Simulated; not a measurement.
# I2Tb2O2, PBEsol with spin-orbit coupling: a self-consistent calculation at fixed positions

Program: an electronic-structure code (development build), plane waves with its own PAW datasets. The cell is a known structure type with other elements put in, at an estimated volume. It was generated, and needn't be a real material.

## Input

Lengths are in Å, energies in eV and positions fractional. Keys for the starting density, mixing and convergence are left out.

```yaml
crystal:
  lattice:
    - [3.972274, 0.0, 0.0]
    - [0.0, 3.972274, 0.0]
    - [0.0, 0.0, 9.367086]
  atoms:
    - { symbol: I, position: [0.0, 0.5, 0.68] }
    - { symbol: I, position: [0.5, 0.0, 0.32] }
    - { symbol: Tb, position: [0.0, 0.5, 0.125], spin: 6, spin_axis: [1.0, 0.0, 0.0] }
    - { symbol: Tb, position: [0.5, 0.0, 0.875], spin: 6, spin_axis: [1.0, 0.0, 0.0] }
    - { symbol: O, position: [0.0, 0.0, 0.0] }
    - { symbol: O, position: [0.5, 0.5, 0.0] }
kpoints:
  mp_grid: { grid: [5, 5, 2], shift: [0.0, 0.0, 0.5] }
magnetization:
  noncollinear: true
  spin_orbit: true
scf:
  occupations: { method: gaussian, width: 0.0198 }
hamiltonian:
  pseudopotentials: { kind: paw_fr }
  xc: pbesol
basis:
  ecutwfc: 420
```

## Result

- Free energy: -35699.2081 eV per cell, -5949.8680 eV per atom (its zero depends on the PAW datasets)
- Energy extrapolated to zero smearing: -35699.2072 eV per cell
- Valence electrons: 84
- k-points at the start of the run: 9
- Spin: spinor wavefunctions
- Total spin moment of the cell: about (11.9, 0.0, 0.0) μB

Electrons near each atom are the smooth valence density's integral over a sphere (radii in Å: I 1.40, Tb 1.40, O 0.95). The spheres may overlap, only waves up to 11 Å⁻¹ are summed, and the values aren't ionic charges. The spin moments are the program's own, under a smooth weight round each atom that overlaps its neighbours', so an atom can show some of a neighbour's spin and they needn't add up to the total.

| Atom | Electrons | Spin moment (x, y, z), μB |
|---|---|---|
| I 1 | 15.13 | 0.01, 0.00, 0.00 |
| I 2 | 15.13 | 0.01, 0.00, 0.00 |
| Tb 3 | 16.76 | 5.63, 0.00, 0.00 |
| Tb 4 | 16.76 | 5.63, 0.00, 0.00 |
| O 5 | 5.68 | 0.20, 0.00, 0.00 |
| O 6 | 5.68 | 0.20, 0.00, 0.00 |

Long-wave Fourier components of the smooth valence density, as its integral over the cell times exp(-iG·r), in electrons:

| h k l | d, Å | Re | Im |
|---|---|---|---|
| 0 0 1 | 9.367 | 23.2 | 0.00 |
| 0 0 2 | 4.684 | -6.19 | 0.00 |
| 0 1 1 | 3.657 | 0.00 | -2.83 |
| 0 1 -1 | 3.657 | 0.00 | 2.83 |
| 1 0 1 | 3.657 | 0.00 | 2.82 |
| 1 0 -1 | 3.657 | 0.00 | -2.82 |
| 0 0 3 | 3.122 | 12.7 | 0.00 |
| 0 1 2 | 3.029 | 0.00 | 38.9 |
| 0 1 -2 | 3.029 | 0.00 | -38.9 |
| 1 0 2 | 3.029 | 0.00 | -38.9 |
| 1 0 -2 | 3.029 | 0.00 | 38.9 |
| 1 1 0 | 2.809 | -32.2 | 0.00 |
| 1 -1 0 | 2.809 | -32.2 | 0.00 |
| 1 1 1 | 2.691 | 1.24 | 0.00 |

This state isn't known to be the ground state. An open f shell has many self-consistent states, and a run often ends in a higher one.
